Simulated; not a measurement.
# Sr2Ni2O4, PBE: a self-consistent calculation at fixed positions

Program: an electronic-structure code (development build), plane waves with its own PAW datasets. The cell matches entry 2002309 of the Crystallography Open Database, at 0.978 times its volume per atom.

## Input

Lengths are in Å, energies in eV and positions fractional. Keys for the starting density, mixing and convergence are left out.

```yaml
crystal:
  lattice:
    - [3.554667, 0.0, 0.0]
    - [1.777333, -8.120841, 0.0]
    - [0.0, 0.0, -3.886211]
  atoms:
    - { symbol: Sr, position: [0.331, 0.338, 0.75] }
    - { symbol: Sr, position: [0.669, 0.662, 0.25] }
    - { symbol: Ni, position: [0.061, 0.878, 0.75] }
    - { symbol: Ni, position: [0.939, 0.122, 0.25] }
    - { symbol: O, position: [0.945, 0.11, 0.75] }
    - { symbol: O, position: [0.055, 0.89, 0.25] }
    - { symbol: O, position: [0.181, 0.638, 0.75] }
    - { symbol: O, position: [0.819, 0.362, 0.25] }
kpoints:
  mp_grid: { grid: [5, 3, 5], shift: [0.0, 0.5, 0.0] }
magnetization:
  spin_polarized: false
scf:
  occupations: { method: fermi_dirac }
  lower_state_search: "off"
hamiltonian:
  pseudopotentials: { kind: paw }
  xc: pbe
basis:
  ecutwfc: 420
```

## Result

- Free energy: -21041.9492 eV per cell, -2630.2437 eV per atom (its zero depends on the PAW datasets)
- Energy extrapolated to zero smearing: -21041.8675 eV per cell
- Valence electrons: 80
- k-points at the start of the run: 24
- Spin: not polarised

Electrons near each atom are the smooth valence density's integral over a sphere (radii in Å: Sr 1.40, Ni 1.38, O 0.95). The spheres may overlap, only waves up to 11 Å⁻¹ are summed, and the values aren't ionic charges.

| Atom | Electrons |
|---|---|
| Sr 1 | 8.15 |
| Sr 2 | 8.15 |
| Ni 3 | 18.13 |
| Ni 4 | 18.13 |
| O 5 | 5.66 |
| O 6 | 5.66 |
| O 7 | 5.64 |
| O 8 | 5.64 |

Long-wave Fourier components of the smooth valence density, as its integral over the cell times exp(-iG·r), in electrons:

| h k l | d, Å | Re | Im |
|---|---|---|---|
| 0 1 0 | 8.121 | 16.9 | 0.00 |
| 0 2 0 | 4.060 | -4.28 | 0.00 |
| 0 1 1 | 3.506 | -12.0 | 0.00 |
| 0 1 -1 | 3.506 | 12.0 | 0.00 |
| 1 1 0 | 3.473 | 34.4 | 0.00 |
| 1 0 0 | 3.473 | 34.4 | 0.00 |
| 1 2 0 | 2.971 | 15.9 | 0.00 |
| 1 -1 0 | 2.971 | 15.9 | 0.00 |
| 0 2 1 | 2.808 | -16.9 | 0.00 |
| 0 2 -1 | 2.808 | 16.9 | 0.00 |
| 0 3 0 | 2.707 | -5.75 | 0.00 |
| 1 1 1 | 2.589 | -20.7 | 0.00 |
| 1 1 -1 | 2.589 | 20.7 | 0.00 |
| 1 0 1 | 2.589 | 20.7 | 0.00 |

This state isn't known to be the ground state.
